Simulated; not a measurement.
# LuLa4S5O4, a composed functional: a self-consistent calculation at fixed positions

Program: an electronic-structure code (development build), plane waves with its own PAW datasets. The cell is a known structure type with other elements put in, at an estimated volume. It was generated, and needn't be a real material.

## Input

Lengths are in Å, energies in eV and positions fractional. Keys for the starting density, mixing and convergence are left out.

```yaml
crystal:
  lattice:
    - [0.0, 3.948143, 0.0]
    - [3.948143, 0.0, 0.0]
    - [1.974072, 1.974072, -17.760103]
  atoms:
    - { symbol: Lu, position: [0.5, 0.5, 0.0] }
    - { symbol: La, position: [0.11378, 0.11378, 0.77244] }
    - { symbol: La, position: [0.88622, 0.88622, 0.22756] }
    - { symbol: La, position: [0.30807, 0.30807, 0.38386] }
    - { symbol: La, position: [0.69193, 0.69193, 0.61614] }
    - { symbol: S, position: [0.0, 0.0, 0.0] }
    - { symbol: S, position: [0.2229, 0.2229, 0.5542] }
    - { symbol: S, position: [0.7771, 0.7771, 0.4458] }
    - { symbol: S, position: [0.4232, 0.4232, 0.1536] }
    - { symbol: S, position: [0.5768, 0.5768, 0.8464] }
    - { symbol: O, position: [0.6515, 0.1515, 0.697] }
    - { symbol: O, position: [0.1515, 0.6515, 0.697] }
    - { symbol: O, position: [0.3485, 0.8485, 0.303] }
    - { symbol: O, position: [0.8485, 0.3485, 0.303] }
kpoints:
  mp_grid: { grid: [5, 5, 1], shift: [0.5, 0.5, 0.5] }
magnetization:
  spin_polarized: false
scf:
  occupations: { method: methfessel_paxton, width: 0.0833 }
  lower_state_search: "off"
hamiltonian:
  pseudopotentials: { kind: paw }
  xc: { exchange: rpw86, correlation: lyp }
basis:
  ecutwfc: 420
```

## Result

- Free energy: -46904.7259 eV per cell, -3350.3376 eV per atom (its zero depends on the PAW datasets)
- Energy extrapolated to zero smearing: -46904.7277 eV per cell
- Valence electrons: 123
- k-points at the start of the run: 9
- Spin: not polarised

Electrons near each atom are the smooth valence density's integral over a sphere (radii in Å: Lu 1.40, La 1.40, S 1.32, O 0.95). The spheres may overlap, only waves up to 11 Å⁻¹ are summed, and the values aren't ionic charges.

| Atom | Electrons |
|---|---|
| Lu 1 | 22.74 |
| La 2 | 8.25 |
| La 3 | 8.25 |
| La 4 | 8.25 |
| La 5 | 8.25 |
| S 6 | 5.38 |
| S 7 | 5.29 |
| S 8 | 5.29 |
| S 9 | 5.35 |
| S 10 | 5.35 |
| O 11 | 5.69 |
| O 12 | 5.69 |
| O 13 | 5.69 |
| O 14 | 5.69 |

Long-wave Fourier components of the smooth valence density, as its integral over the cell times exp(-iG·r), in electrons:

| h k l | d, Å | Re | Im |
|---|---|---|---|
| 0 0 1 | 17.760 | 5.46 | 0.00 |
| 0 0 2 | 8.880 | -1.02 | 0.00 |
| 0 0 3 | 5.920 | 34.1 | 0.00 |
| 0 0 4 | 4.440 | 23.2 | 0.00 |
| 0 1 0 | 3.924 | -16.6 | 0.00 |
| 1 0 0 | 3.924 | -16.6 | 0.00 |
| 0 1 1 | 3.924 | -16.6 | 0.00 |
| 1 0 1 | 3.924 | -16.6 | 0.00 |
| 0 1 2 | 3.745 | -16.1 | 0.00 |
| 0 1 -1 | 3.745 | -16.1 | 0.00 |
| 1 0 2 | 3.745 | -16.1 | 0.00 |
| 1 0 -1 | 3.745 | -16.1 | 0.00 |
| 0 0 5 | 3.552 | 19.5 | 0.00 |
| 0 1 3 | 3.451 | -23.9 | 0.00 |

This state isn't known to be the ground state.
